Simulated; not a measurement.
# O6Cl2Co2Sr4, a composed functional: a self-consistent calculation at fixed positions

Program: an electronic-structure code (development build), plane waves with its own PAW datasets. The cell is strained, with displaced atoms. It was generated, and needn't be a real material.

## Input

Lengths are in Å, energies in eV and positions fractional. Keys for the starting density, mixing and convergence are left out.

```yaml
crystal:
  lattice:
    - [3.913788, -0.00013, -0.003825]
    - [-0.00013, 3.916833, -0.001337]
    - [-0.014003, -0.004895, 14.333854]
  atoms:
    - { symbol: O, position: [0.269051, 0.765591, 0.223772] }
    - { symbol: O, position: [0.732338, 0.261573, 0.221333] }
    - { symbol: O, position: [0.731158, 0.246132, 0.77058] }
    - { symbol: O, position: [0.256594, 0.769475, 0.76915] }
    - { symbol: Cl, position: [0.230069, 0.256649, 0.417878] }
    - { symbol: Cl, position: [0.740987, 0.737797, 0.571384] }
    - { symbol: Co, position: [0.254128, 0.266992, 0.20893] }
    - { symbol: Co, position: [0.742753, 0.767689, 0.793321] }
    - { symbol: Sr, position: [0.714366, 0.740339, 0.091084] }
    - { symbol: Sr, position: [0.224778, 0.206987, 0.885249] }
    - { symbol: O, position: [0.243239, 0.247383, 0.069825] }
    - { symbol: O, position: [0.764917, 0.776106, 0.920841] }
    - { symbol: Sr, position: [0.744214, 0.737545, 0.334904] }
    - { symbol: Sr, position: [0.285095, 0.254152, 0.657193] }
kpoints:
  mp_grid: { grid: [5, 5, 2], shift: [0.5, 0.0, 0.0] }
magnetization:
  spin_polarized: false
scf:
  occupations: { method: fermi_dirac, width: 0.0148 }
  lower_state_search: "off"
hamiltonian:
  pseudopotentials: { kind: paw }
  xc:
    exchange: { pbe: { weight: 1.0, kappa: 0.805, mu: 0.2741 } }
    correlation: lyp
basis:
  ecutwfc: 420
```

## Result

- Free energy: -30226.1514 eV per cell, -2159.0108 eV per atom (its zero depends on the PAW datasets)
- Energy extrapolated to zero smearing: -30226.1501 eV per cell
- Valence electrons: 124
- k-points at the start of the run: 26
- Spin: not polarised

Electrons near each atom are the smooth valence density's integral over a sphere (radii in Å: O 0.95, Cl 1.28, Co 1.39, Sr 1.40). The spheres may overlap, only waves up to 11 Å⁻¹ are summed, and the values aren't ionic charges.

| Atom | Electrons |
|---|---|
| O 1 | 5.70 |
| O 2 | 5.70 |
| O 3 | 5.72 |
| O 4 | 5.72 |
| Cl 5 | 6.28 |
| Cl 6 | 6.28 |
| Co 7 | 17.11 |
| Co 8 | 17.35 |
| Sr 9 | 8.08 |
| Sr 10 | 8.15 |
| O 11 | 5.57 |
| O 12 | 5.65 |
| Sr 13 | 8.13 |
| Sr 14 | 8.12 |

Long-wave Fourier components of the smooth valence density, as its integral over the cell times exp(-iG·r), in electrons:

| h k l | d, Å | Re | Im |
|---|---|---|---|
| 0 0 1 | 14.334 | 16.0 | 0.78 |
| 0 0 2 | 7.167 | -38.3 | 0.53 |
| 0 0 3 | 4.778 | -21.1 | -0.30 |
| 0 1 0 | 3.917 | 1.94 | 0.06 |
| 1 0 0 | 3.914 | -3.91 | 0.06 |
| 0 1 -1 | 3.779 | 20.8 | -4.66 |
| 0 1 1 | 3.778 | -15.5 | 5.95 |
| 1 0 -1 | 3.777 | 18.6 | 0.35 |
| 1 0 1 | 3.774 | -18.2 | 0.88 |
| 0 0 4 | 3.583 | 7.61 | -3.10 |
| 0 1 -2 | 3.438 | 13.5 | -2.62 |
| 1 0 -2 | 3.438 | 17.1 | -2.53 |
| 0 1 2 | 3.436 | -14.2 | 5.03 |
| 1 0 2 | 3.432 | -10.5 | 5.03 |

This state isn't known to be the ground state.
